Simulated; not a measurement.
# CaMgC2O5, PBE: a self-consistent calculation at fixed positions

Program: an electronic-structure code (development build), plane waves with its own PAW datasets. The cell is a crystal's, with a point defect. It was generated, and needn't be a real material.

## Input

Lengths are in Å, energies in eV and positions fractional. Keys for the starting density, mixing and convergence are left out.

```yaml
crystal:
  lattice:
    - [2.417003, 4.185199, 0.00098]
    - [-2.416986, 4.18519, -0.001892]
    - [0.003186, -2.790714, 5.368141]
  atoms:
    - { symbol: Ca, position: [0.995829, 0.965527, 0.985662] }
    - { symbol: Mg, position: [0.467744, 0.482912, 0.468056] }
    - { symbol: C, position: [0.267662, 0.21616, 0.752277] }
    - { symbol: C, position: [0.716768, 0.781385, 0.265695] }
    - { symbol: O, position: [0.314249, 0.450614, 0.721244] }
    - { symbol: O, position: [0.954853, 0.290868, 0.734002] }
    - { symbol: O, position: [0.528919, 0.02818, 0.274254] }
    - { symbol: O, position: [0.705845, 0.515597, 0.244588] }
    - { symbol: O, position: [0.025835, 0.723835, 0.265999] }
kpoints:
  mp_grid: { grid: [5, 5, 4], shift: [0.5, 0.5, 0.5] }
magnetization:
  spin_polarized: false
scf:
  occupations: { method: fermi_dirac }
  lower_state_search: "off"
hamiltonian:
  pseudopotentials: { kind: paw }
  xc: pbe
basis:
  ecutwfc: 420
```

## Result

- Free energy: -7081.7887 eV per cell, -786.8654 eV per atom (its zero depends on the PAW datasets)
- Energy extrapolated to zero smearing: -7081.7887 eV per cell
- Valence electrons: 58
- k-points at the start of the run: 50
- Spin: not polarised

Electrons near each atom are the smooth valence density's integral over a sphere (radii in Å: Ca 1.40, Mg 1.40, C 1.06, O 0.95). The spheres may overlap, only waves up to 11 Å⁻¹ are summed, and the values aren't ionic charges.

| Atom | Electrons |
|---|---|
| Ca 1 | 8.38 |
| Mg 2 | 9.46 |
| C 3 | 4.68 |
| C 4 | 6.83 |
| O 5 | 5.88 |
| O 6 | 5.86 |
| O 7 | 6.38 |
| O 8 | 6.02 |
| O 9 | 5.93 |

Long-wave Fourier components of the smooth valence density, as its integral over the cell times exp(-iG·r), in electrons:

| h k l | d, Å | Re | Im |
|---|---|---|---|
| 0 0 1 | 5.368 | -3.56 | -6.40 |
| 1 0 0 | 4.052 | -0.22 | 0.13 |
| 1 1 -1 | 4.051 | -2.46 | -5.44 |
| 0 1 0 | 4.050 | -7.13 | -1.36 |
| 0 1 -1 | 3.716 | -1.54 | 4.97 |
| 1 1 0 | 3.713 | 5.43 | 5.46 |
| 1 0 -1 | 3.713 | 1.28 | -4.00 |
| 1 0 1 | 2.903 | 22.8 | 7.49 |
| 1 1 -2 | 2.902 | 19.9 | 0.66 |
| 0 1 1 | 2.900 | 25.4 | -0.27 |
| 0 0 2 | 2.684 | -12.7 | 3.58 |
| 0 1 -2 | 2.554 | 5.02 | 0.36 |
| 1 1 1 | 2.552 | 1.18 | 0.63 |
| 1 0 -2 | 2.551 | -1.09 | -0.19 |

This state isn't known to be the ground state.
